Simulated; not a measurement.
# Li4Si2Ba2, PBE with spin-orbit coupling: a self-consistent calculation at fixed positions

Program: an electronic-structure code (development build), plane waves with its own PAW datasets. The cell is strained, with displaced atoms. It was generated, and needn't be a real material.

## Input

Lengths are in Å, energies in eV and positions fractional. Keys for the starting density, mixing and convergence are left out.

```yaml
crystal:
  lattice:
    - [4.754839, 0.018434, -0.031404]
    - [0.026252, 6.733442, 0.037023]
    - [-0.041408, 0.034281, 6.33028]
  atoms:
    - { symbol: Li, position: [0.987986, 0.256436, 0.594728] }
    - { symbol: Li, position: [0.000291, 0.754534, 0.594825] }
    - { symbol: Li, position: [0.507924, 0.25631, 0.387419] }
    - { symbol: Li, position: [0.520782, 0.754995, 0.420516] }
    - { symbol: Si, position: [0.003794, 0.490221, 0.312559] }
    - { symbol: Si, position: [0.500654, 0.002851, 0.695485] }
    - { symbol: Ba, position: [0.99383, 0.007221, 0.095574] }
    - { symbol: Ba, position: [0.517194, 0.498255, 0.895515] }
kpoints:
  mp_grid: { grid: [4, 3, 3], shift: [0.0, 0.0, 0.0] }
magnetization:
  noncollinear: true
  spin_orbit: true
scf:
  occupations: { method: gaussian, width: 0.0359 }
hamiltonian:
  pseudopotentials: { kind: paw_fr }
  xc: pbe
basis:
  ecutwfc: 420
```

## Result

- Free energy: -14000.6718 eV per cell, -1750.0840 eV per atom (its zero depends on the PAW datasets)
- Energy extrapolated to zero smearing: -14000.6718 eV per cell
- Valence electrons: 40
- k-points at the start of the run: 19
- Spin: spinor wavefunctions, with every site's spin moment under 0.01 μB

Electrons near each atom are the smooth valence density's integral over a sphere (radii in Å: Li 1.40, Si 1.40, Ba 1.40). The spheres may overlap, only waves up to 11 Å⁻¹ are summed, and the values aren't ionic charges.

| Atom | Electrons |
|---|---|
| Li 1 | 2.75 |
| Li 2 | 2.69 |
| Li 3 | 2.68 |
| Li 4 | 2.71 |
| Si 5 | 3.08 |
| Si 6 | 3.07 |
| Ba 7 | 7.36 |
| Ba 8 | 7.35 |

Long-wave Fourier components of the smooth valence density, as the integral over the cell of the density times exp(-iG·r), in electrons:

| h k l | d, Å | Re | Im |
|---|---|---|---|
| 0 1 0 | 6.733 | -0.06 | -0.70 |
| 0 0 1 | 6.330 | 1.25 | 0.38 |
| 1 0 0 | 4.754 | 0.06 | 1.45 |
| 0 1 1 | 4.637 | -0.28 | -2.67 |
| 0 1 -1 | 4.587 | 0.96 | 1.74 |
| 1 1 0 | 3.898 | 5.98 | -0.54 |
| 1 -1 0 | 3.869 | 5.95 | -0.05 |
| 1 0 -1 | 3.826 | 0.19 | 4.95 |
| 1 0 1 | 3.778 | -0.12 | -4.52 |
| 0 2 0 | 3.366 | 3.38 | 0.41 |
| 1 -1 -1 | 3.327 | 7.30 | -0.33 |
| 1 1 -1 | 3.326 | 7.17 | -0.34 |
| 1 1 1 | 3.313 | 8.04 | 0.15 |
| 1 -1 1 | 3.277 | 7.63 | -0.40 |

This state isn't known to be the ground state.
